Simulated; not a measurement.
# BaCl2, a composed functional: a self-consistent calculation at fixed positions

Program: an electronic-structure code (development build), plane waves with its own PAW datasets. The cell is a known structure type with other elements put in, at an estimated volume. It was generated, and needn't be a real material.

## Input

Lengths are in Å, energies in eV and positions fractional. Keys for the starting density, mixing and convergence are left out.

```yaml
crystal:
  lattice:
    - [0.0, 3.54397, 3.54397]
    - [3.54397, 0.0, 3.54397]
    - [3.54397, 3.54397, 0.0]
  atoms:
    - { symbol: Ba, position: [0.0, 0.0, 0.0] }
    - { symbol: Cl, position: [0.25, 0.25, 0.25] }
    - { symbol: Cl, position: [0.75, 0.75, 0.75] }
kpoints:
  mp_grid: { grid: [5, 5, 5], shift: [0.0, 0.0, 0.0] }
magnetization:
  spin_polarized: false
scf:
  occupations: { method: gaussian, width: 0.0863 }
  lower_state_search: "off"
hamiltonian:
  pseudopotentials: { kind: paw }
  xc: { exchange: r2scan, correlation: pbe }
basis:
  ecutwfc: 500
```

## Result

- Free energy: -8140.0122 eV per cell, -2713.3374 eV per atom (its zero depends on the PAW datasets)
- Energy extrapolated to zero smearing: -8140.0122 eV per cell
- Valence electrons: 24
- k-points at the start of the run: 10
- Spin: not polarised

Electrons near each atom are the smooth valence density's integral over a sphere (radii in Å: Ba 1.40, Cl 1.28). The spheres may overlap, only waves up to 11 Å⁻¹ are summed, and the values aren't ionic charges.

| Atom | Electrons |
|---|---|
| Ba 1 | 7.35 |
| Cl 2 | 6.32 |
| Cl 3 | 6.32 |

Long-wave Fourier components of the smooth valence density, as its integral over the cell times exp(-iG·r), in electrons:

| h k l | d, Å | Re | Im |
|---|---|---|---|
| 0 0 1 | 4.092 | 5.32 | 0.00 |
| 0 1 0 | 4.092 | 5.32 | 0.00 |
| 1 0 0 | 4.092 | 5.32 | 0.00 |
| 1 1 1 | 4.092 | 5.32 | 0.00 |
| 0 1 1 | 3.544 | -4.32 | 0.00 |
| 1 0 1 | 3.544 | -4.32 | 0.00 |
| 1 1 0 | 3.544 | -4.32 | 0.00 |
| 1 2 1 | 2.506 | 7.50 | 0.00 |
| 2 1 1 | 2.506 | 7.50 | 0.00 |
| 0 1 -1 | 2.506 | 7.50 | 0.00 |
| 1 0 -1 | 2.506 | 7.50 | 0.00 |
| 1 1 2 | 2.506 | 7.50 | 0.00 |
| 1 -1 0 | 2.506 | 7.50 | 0.00 |
| 0 1 2 | 2.137 | 1.33 | 0.00 |

This state isn't known to be the ground state.
